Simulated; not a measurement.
# Sr3NaPd4In2, r2SCAN: a self-consistent calculation at fixed positions

Program: an electronic-structure code (development build), plane waves with its own PAW datasets. The cell is a crystal's, with a point defect. It was generated, and needn't be a real material.

## Input

Lengths are in Å, energies in eV and positions fractional. Keys for the starting density, mixing and convergence are left out.

```yaml
crystal:
  lattice:
    - [-0.080136, 6.009313, 0.004058]
    - [5.259764, -3.074283, 0.043147]
    - [1.885911, -0.031511, -7.975834]
  atoms:
    - { symbol: Sr, position: [0.498252, 0.709544, 0.639167] }
    - { symbol: Sr, position: [0.814808, 0.318855, 0.84649] }
    - { symbol: Sr, position: [0.517519, 0.296162, 0.362933] }
    - { symbol: Na, position: [0.239948, 0.728153, 0.146007] }
    - { symbol: Pd, position: [0.280474, 0.269489, 0.990348] }
    - { symbol: Pd, position: [0.009565, 0.736545, 0.502348] }
    - { symbol: Pd, position: [0.731266, 0.732072, 0.009663] }
    - { symbol: Pd, position: [0.999552, 0.269924, 0.484925] }
    - { symbol: In, position: [0.133916, 0.003715, 0.739759] }
    - { symbol: In, position: [0.877312, 0.008558, 0.232131] }
kpoints:
  mp_grid: { grid: [4, 4, 3], shift: [0.0, 0.5, 0.0] }
magnetization:
  spin_polarized: false
scf:
  occupations: { method: gaussian, width: 0.1301 }
  lower_state_search: "off"
hamiltonian:
  pseudopotentials: { kind: paw }
  xc: r2scan
basis:
  ecutwfc: 500
```

## Result

- Free energy: -51326.5440 eV per cell, -5132.6544 eV per atom (its zero depends on the PAW datasets)
- Energy extrapolated to zero smearing: -51326.5219 eV per cell
- Valence electrons: 137
- k-points at the start of the run: 24
- Spin: not polarised

Electrons near each atom are the smooth valence density's integral over a sphere (radii in Å: Sr 1.40, Na 1.40, Pd 1.40, In 1.40). The spheres may overlap, only waves up to 11 Å⁻¹ are summed, and the values aren't ionic charges.

| Atom | Electrons |
|---|---|
| Sr 1 | 8.05 |
| Sr 2 | 8.03 |
| Sr 3 | 8.04 |
| Na 4 | 8.26 |
| Pd 5 | 17.29 |
| Pd 6 | 17.32 |
| Pd 7 | 17.29 |
| Pd 8 | 17.30 |
| In 9 | 11.58 |
| In 10 | 11.58 |

Long-wave Fourier components of the smooth valence density, as its integral over the cell times exp(-iG·r), in electrons:

| h k l | d, Å | Re | Im |
|---|---|---|---|
| 0 0 1 | 7.992 | -0.52 | -0.81 |
| 1 -1 0 | 5.233 | 29.2 | -0.60 |
| 1 0 0 | 5.117 | 29.7 | -1.75 |
| 0 1 0 | 5.089 | 6.14 | 0.60 |
| 0 1 1 | 4.801 | 1.16 | -0.21 |
| 1 -1 -1 | 4.629 | 16.9 | -0.31 |
| 1 0 1 | 4.542 | -17.7 | 0.70 |
| 1 -1 1 | 4.163 | 29.8 | 2.03 |
| 1 0 -1 | 4.109 | -28.1 | 0.57 |
| 0 0 2 | 3.996 | 31.2 | -2.49 |
| 0 1 -1 | 3.917 | -1.22 | 2.12 |
| 0 1 2 | 3.548 | 6.64 | -4.01 |
| 1 -1 -2 | 3.369 | 5.29 | -0.41 |
| 1 0 2 | 3.332 | 2.51 | 1.34 |

This state isn't known to be the ground state.
